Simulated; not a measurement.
# Pb3Y, a composed functional: a self-consistent calculation at fixed positions

Program: an electronic-structure code (development build), plane waves with its own PAW datasets. The cell is a known structure type with other elements put in, then strained and with its atoms displaced. It was generated, and needn't be a real material.

## Input

Lengths are in Å, energies in eV and positions fractional. Keys for the starting density, mixing and convergence are left out.

```yaml
crystal:
  lattice:
    - [4.651983, -0.00222, 0.008336]
    - [-0.00222, 4.812298, -0.017005]
    - [0.008336, -0.017005, 4.650489]
  atoms:
    - { symbol: Pb, position: [0.996118, 0.506901, 0.500621] }
    - { symbol: Pb, position: [0.499052, 0.001532, 0.503463] }
    - { symbol: Pb, position: [0.488782, 0.492747, 0.976424] }
    - { symbol: "Y", position: [0.013405, 0.990594, 0.011857] }
kpoints:
  mp_grid: { grid: [2, 2, 2], shift: [0, 0, 0] }
magnetization:
  spin_polarized: false
scf:
  occupations: { method: fermi_dirac }
hamiltonian:
  pseudopotentials: { kind: paw }
  xc:
    exchange: pbe
    correlation: pbe
    exx: { coeff: 0.438, omega: 0.21 }
basis:
  ecutwfc: 420
```

## Result

The hybrid ran on the mesh above. Its free energy and density were then corrected to a 4×4×4 mesh, by adding the change that a PBE run showed between the two meshes.

- Free energy: -39592.6633 eV per cell, -9898.1658 eV per atom (its zero depends on the PAW datasets)
- Valence electrons: 53
- k-points at the start of the run: 8
- Spin: not polarised

Electrons near each atom are the smooth valence density's integral over a sphere (radii in Å: Pb 1.40, Y 1.40). The spheres may overlap, only waves up to 11 Å⁻¹ are summed, and the values aren't ionic charges.

| Atom | Electrons |
|---|---|
| Pb 1 | 12.11 |
| Pb 2 | 12.12 |
| Pb 3 | 12.13 |
| Y 4 | 8.78 |

Long-wave Fourier components of the smooth valence density, as its integral over the cell times exp(-iG·r), in electrons:

| h k l | d, Å | Re | Im |
|---|---|---|---|
| 0 1 0 | 4.812 | -2.86 | 0.34 |
| 1 0 0 | 4.652 | -2.87 | -1.20 |
| 0 0 1 | 4.650 | -2.99 | 1.25 |
| 0 1 -1 | 3.356 | -2.64 | 1.20 |
| 1 -1 0 | 3.346 | -2.64 | -1.33 |
| 1 1 0 | 3.343 | -2.66 | 1.00 |
| 0 1 1 | 3.332 | -2.48 | -1.81 |
| 1 0 1 | 3.295 | -2.49 | -3.00 |
| 1 0 -1 | 3.283 | -2.58 | 0.57 |
| 1 -1 1 | 2.726 | 24.5 | 0.55 |
| 1 1 -1 | 2.718 | 24.7 | 0.02 |
| 1 1 1 | 2.711 | 24.3 | 0.97 |
| 1 -1 -1 | 2.706 | 24.4 | -0.42 |
| 0 2 0 | 2.406 | 20.9 | 0.36 |

This state isn't known to be the ground state.
